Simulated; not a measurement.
# Rh4Sm2, PBE: a self-consistent calculation at fixed positions

Program: an electronic-structure code (development build), plane waves with its own PAW datasets. The cell is a known structure type with other elements put in, at an estimated volume. It was generated, and needn't be a real material.

## Input

Lengths are in Å, energies in eV and positions fractional. Keys for the starting density, mixing and convergence are left out.

```yaml
crystal:
  lattice:
    - [0.0, 3.935746, 3.935746]
    - [3.935746, 0.0, 3.935746]
    - [3.935746, 3.935746, 0.0]
  atoms:
    - { symbol: Rh, position: [0.625, 0.625, 0.625] }
    - { symbol: Rh, position: [0.125, 0.625, 0.625] }
    - { symbol: Rh, position: [0.625, 0.625, 0.125] }
    - { symbol: Rh, position: [0.625, 0.125, 0.625] }
    - { symbol: Sm, position: [0.0, 0.0, 0.0] }
    - { symbol: Sm, position: [0.25, 0.25, 0.25] }
kpoints:
  mp_grid: { grid: [4, 4, 4], shift: [0.0, 0.0, 0.0] }
magnetization:
  spin_polarized: false
scf:
  occupations: { method: fermi_dirac }
  lower_state_search: "off"
hamiltonian:
  pseudopotentials: { kind: paw }
  xc: pbe
basis:
  ecutwfc: 420
```

## Result

- Free energy: -42095.0710 eV per cell, -7015.8452 eV per atom (its zero depends on the PAW datasets)
- Energy extrapolated to zero smearing: -42094.2772 eV per cell
- Valence electrons: 100
- k-points at the start of the run: 8
- Spin: not polarised

Electrons near each atom are the smooth valence density's integral over a sphere (radii in Å: Rh 1.40, Sm 1.40). The spheres may overlap, only waves up to 11 Å⁻¹ are summed, and the values aren't ionic charges.

| Atom | Electrons |
|---|---|
| Rh 1 | 16.12 |
| Rh 2 | 16.12 |
| Rh 3 | 16.12 |
| Rh 4 | 16.12 |
| Sm 5 | 13.68 |
| Sm 6 | 13.68 |

Long-wave Fourier components of the smooth valence density, as its integral over the cell times exp(-iG·r), in electrons:

| h k l | d, Å | Re | Im |
|---|---|---|---|
| 0 1 0 | 4.545 | -7.70 | 7.70 |
| 1 0 0 | 4.545 | -7.70 | 7.70 |
| 1 1 1 | 4.545 | -7.70 | -7.70 |
| 0 0 1 | 4.545 | -7.70 | 7.70 |
| 1 1 2 | 2.783 | 15.9 | 0.00 |
| 1 2 1 | 2.783 | 15.9 | 0.00 |
| 1 -1 0 | 2.783 | 15.9 | 0.00 |
| 2 1 1 | 2.783 | 15.9 | 0.00 |
| 0 1 -1 | 2.783 | 15.9 | 0.00 |
| 1 0 -1 | 2.783 | 15.9 | 0.00 |
| 0 2 1 | 2.373 | 18.6 | 18.6 |
| 1 2 0 | 2.373 | 18.6 | 18.6 |
| 1 2 2 | 2.373 | 18.6 | -18.6 |
| 1 -1 1 | 2.373 | 18.6 | -18.6 |

This state isn't known to be the ground state.
